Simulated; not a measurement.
# Ir6Hf2B8, a composed functional: a self-consistent calculation at fixed positions

Program: an electronic-structure code (development build), plane waves with its own PAW datasets. The cell is strained, with displaced atoms. It was generated, and needn't be a real material.

## Input

Lengths are in Å, energies in eV and positions fractional. Keys for the starting density, mixing and convergence are left out.

```yaml
crystal:
  lattice:
    - [7.543011, -0.001507, 0.000229]
    - [-3.77281, 6.534276, -0.000389]
    - [0.000106, -0.000146, 3.485492]
  atoms:
    - { symbol: Ir, position: [0.086106, 0.323228, 0.222031] }
    - { symbol: Ir, position: [0.769479, 0.06765, 0.794316] }
    - { symbol: Ir, position: [0.672549, 0.769142, 0.287217] }
    - { symbol: Ir, position: [0.92318, 0.665346, 0.810601] }
    - { symbol: Ir, position: [0.267079, 0.943534, 0.301037] }
    - { symbol: Ir, position: [0.308121, 0.267443, 0.715079] }
    - { symbol: Hf, position: [0.322609, 0.689578, 0.770189] }
    - { symbol: Hf, position: [0.649641, 0.300001, 0.227299] }
    - { symbol: B, position: [0.971557, 0.995395, 0.983384] }
    - { symbol: B, position: [0.006266, 0.032486, 0.417917] }
    - { symbol: B, position: [0.417515, 0.454201, 0.310535] }
    - { symbol: B, position: [0.973173, 0.40683, 0.714447] }
    - { symbol: B, position: [0.54591, 0.939855, 0.212057] }
    - { symbol: B, position: [0.597026, 0.574127, 0.791591] }
    - { symbol: B, position: [0.049898, 0.582571, 0.199963] }
    - { symbol: B, position: [0.446519, 0.04508, 0.776432] }
kpoints:
  mp_grid: { grid: [3, 3, 5], shift: [0.0, 0.0, 0.0] }
magnetization:
  spin_polarized: false
scf:
  occupations: { method: fermi_dirac, width: 0.0857 }
  lower_state_search: "off"
hamiltonian:
  pseudopotentials: { kind: paw }
  xc: { exchange: r2scan, correlation: pbesol }
basis:
  ecutwfc: 500
```

## Result

- Free energy: -104521.8626 eV per cell, -6532.6164 eV per atom (its zero depends on the PAW datasets)
- Energy extrapolated to zero smearing: -104521.7928 eV per cell
- Valence electrons: 178
- k-points at the start of the run: 23
- Spin: not polarised

Electrons near each atom are the smooth valence density's integral over a sphere (radii in Å: Ir 1.40, Hf 1.40, B 1.15). The spheres may overlap, only waves up to 11 Å⁻¹ are summed, and the values aren't ionic charges.

| Atom | Electrons |
|---|---|
| Ir 1 | 16.81 |
| Ir 2 | 16.71 |
| Ir 3 | 16.71 |
| Ir 4 | 16.44 |
| Ir 5 | 16.53 |
| Ir 6 | 16.64 |
| Hf 7 | 24.34 |
| Hf 8 | 24.14 |
| B 9 | 3.57 |
| B 10 | 3.47 |
| B 11 | 3.48 |
| B 12 | 3.22 |
| B 13 | 3.56 |
| B 14 | 3.13 |
| B 15 | 3.39 |
| B 16 | 3.33 |

Long-wave Fourier components of the smooth valence density, as its integral over the cell times exp(-iG·r), in electrons:

| h k l | d, Å | Re | Im |
|---|---|---|---|
| 1 -1 0 | 6.534 | -12.3 | 5.64 |
| 0 1 0 | 6.534 | -1.53 | -1.97 |
| 1 0 0 | 6.532 | -9.38 | -3.60 |
| 1 -2 0 | 3.773 | 9.47 | 6.95 |
| 2 -1 0 | 3.772 | 10.7 | 6.00 |
| 1 1 0 | 3.771 | 4.98 | 3.86 |
| 0 0 1 | 3.486 | 6.69 | -0.94 |
| 2 -2 0 | 3.267 | -21.9 | 10.0 |
| 0 2 0 | 3.267 | -36.6 | 0.46 |
| 2 0 0 | 3.266 | -31.0 | -0.33 |
| 1 -1 1 | 3.075 | -23.2 | 1.62 |
| 0 1 -1 | 3.075 | 17.6 | 4.48 |
| 1 -1 -1 | 3.075 | 8.83 | 2.53 |
| 0 1 1 | 3.075 | -25.7 | -4.32 |

This state isn't known to be the ground state.
